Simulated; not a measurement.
# Ti2Ge2Pr2, r2SCAN: a self-consistent calculation at fixed positions

Program: an electronic-structure code (development build), plane waves with its own PAW datasets. The cell is a known structure type with other elements put in, at an estimated volume. It was generated, and needn't be a real material.

## Input

Lengths are in Å, energies in eV and positions fractional. Keys for the starting density, mixing and convergence are left out.

```yaml
crystal:
  lattice:
    - [4.13194028, 0.0, 0.0]
    - [0.0, 4.13194028, 0.0]
    - [0.0, 0.0, 7.87783165]
  atoms:
    - { symbol: Ti, position: [0.75, 0.25, 0.0] }
    - { symbol: Ti, position: [0.25, 0.75, 0.0] }
    - { symbol: Ge, position: [0.25, 0.25, 0.225] }
    - { symbol: Ge, position: [0.75, 0.75, 0.775] }
    - { symbol: Pr, position: [0.25, 0.25, 0.652] }
    - { symbol: Pr, position: [0.75, 0.75, 0.348] }
kpoints:
  mp_grid: { grid: [4, 4, 3], shift: [0.0, 0.0, 0.5] }
magnetization:
  spin_polarized: true
scf:
  occupations: { method: fermi_dirac }
hamiltonian:
  pseudopotentials: { kind: paw }
  xc: r2scan
basis:
  ecutwfc: 500
```

## Result

- Free energy: -27516.4076 eV per cell, -4586.0679 eV per atom (its zero depends on the PAW datasets)
- Energy extrapolated to zero smearing: -27516.2954 eV per cell
- Valence electrons: 78
- k-points at the start of the run: 12
- Spin: collinear
- Total spin moment of the cell: about 8.3 μB

Electrons near each atom are the smooth valence density's integral over a sphere (radii in Å: Ti 1.40, Ge 1.40, Pr 1.40). The spheres may overlap, only waves up to 11 Å⁻¹ are summed, and the values aren't ionic charges. The spin moments are the program's own, from other spheres that don't overlap.

| Atom | Electrons | Spin moment, μB |
|---|---|---|
| Ti 1 | 10.88 | 0.97 |
| Ti 2 | 10.88 | 0.97 |
| Ge 3 | 13.17 | -0.09 |
| Ge 4 | 13.17 | -0.09 |
| Pr 5 | 10.48 | 2.37 |
| Pr 6 | 10.48 | 2.37 |

Long-wave Fourier components of the smooth valence density, as its integral over the cell times exp(-iG·r), in electrons:

| h k l | d, Å | Re | Im |
|---|---|---|---|
| 0 0 1 | 7.878 | 13.2 | 0.00 |
| 0 0 2 | 3.939 | -9.02 | 0.00 |
| 0 1 1 | 3.659 | -9.68 | 0.00 |
| 0 1 -1 | 3.659 | 9.68 | 0.00 |
| 1 0 1 | 3.659 | -9.68 | 0.00 |
| 1 0 -1 | 3.659 | 9.68 | 0.00 |
| 1 1 0 | 2.922 | -15.8 | 0.00 |
| 1 -1 0 | 2.922 | 15.8 | 0.00 |
| 0 1 2 | 2.851 | -15.6 | 0.00 |
| 0 1 -2 | 2.851 | 15.6 | 0.00 |
| 1 0 2 | 2.851 | -15.6 | 0.00 |
| 1 0 -2 | 2.851 | 15.6 | 0.00 |
| 1 1 1 | 2.739 | 16.2 | 0.00 |
| 1 1 -1 | 2.739 | 16.2 | 0.00 |

This state isn't known to be the ground state. An open f shell has many self-consistent states, and a run often ends in a higher one.
